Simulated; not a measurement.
# SnRb2I6, r2SCAN: a self-consistent calculation at fixed positions

Program: an electronic-structure code (development build), plane waves with its own PAW datasets. The cell is strained, with displaced atoms. It was generated, and needn't be a real material.

## Input

Lengths are in Å, energies in eV and positions fractional. Keys for the starting density, mixing and convergence are left out.

```yaml
crystal:
  lattice:
    - [0.009246, 5.840072, 5.906576]
    - [5.863701, 0.006055, 5.909768]
    - [5.841639, 5.821202, 0.028117]
  atoms:
    - { symbol: Sn, position: [0.971869, 0.989811, 0.001053] }
    - { symbol: Rb, position: [0.248872, 0.264635, 0.255894] }
    - { symbol: Rb, position: [0.724125, 0.74972, 0.794981] }
    - { symbol: I, position: [0.773418, 0.252018, 0.239482] }
    - { symbol: I, position: [0.278569, 0.769049, 0.209056] }
    - { symbol: I, position: [0.210802, 0.817644, 0.738614] }
    - { symbol: I, position: [0.740072, 0.225313, 0.763928] }
    - { symbol: I, position: [0.28297, 0.205855, 0.766135] }
    - { symbol: I, position: [0.761442, 0.717834, 0.233963] }
kpoints:
  mp_grid: { grid: [3, 3, 3], shift: [0.0, 0.0, 0.0] }
magnetization:
  spin_polarized: false
scf:
  occupations: { method: fermi_dirac, width: 0.0229 }
  lower_state_search: "off"
hamiltonian:
  pseudopotentials: { kind: paw }
  xc: r2scan
basis:
  ecutwfc: 500
```

## Result

- Free energy: -57770.7537 eV per cell, -6418.9726 eV per atom (its zero depends on the PAW datasets)
- Energy extrapolated to zero smearing: -57770.7512 eV per cell
- Valence electrons: 134
- k-points at the start of the run: 14
- Spin: not polarised

Electrons near each atom are the smooth valence density's integral over a sphere (radii in Å: Sn 1.40, Rb 1.40, I 1.40). The spheres may overlap, only waves up to 11 Å⁻¹ are summed, and the values aren't ionic charges.

| Atom | Electrons |
|---|---|
| Sn 1 | 12.14 |
| Rb 2 | 7.42 |
| Rb 3 | 7.44 |
| I 4 | 15.07 |
| I 5 | 15.09 |
| I 6 | 15.19 |
| I 7 | 15.13 |
| I 8 | 15.10 |
| I 9 | 15.10 |

Long-wave Fourier components of the smooth valence density, as the integral over the cell of the density times exp(-iG·r), in electrons:

| h k l | d, Å | Re | Im |
|---|---|---|---|
| 1 1 1 | 6.779 | 5.49 | 2.06 |
| 0 1 0 | 6.770 | 22.8 | -0.26 |
| 1 0 0 | 6.765 | 11.0 | 2.66 |
| 0 0 1 | 6.736 | 22.1 | 0.12 |
| 1 1 0 | 5.894 | 25.4 | -6.74 |
| 0 1 1 | 5.848 | 27.1 | 17.7 |
| 1 0 1 | 5.828 | 25.3 | 1.62 |
| 1 2 1 | 4.162 | -2.03 | 1.95 |
| 2 1 1 | 4.153 | -4.56 | 3.80 |
| 1 0 -1 | 4.140 | -5.41 | 5.15 |
| 0 1 -1 | 4.135 | -3.70 | -9.35 |
| 1 -1 0 | 4.133 | -3.15 | -10.9 |
| 1 1 2 | 4.123 | -5.37 | -0.87 |
| 2 2 1 | 3.557 | 3.16 | 4.84 |

This state isn't known to be the ground state.
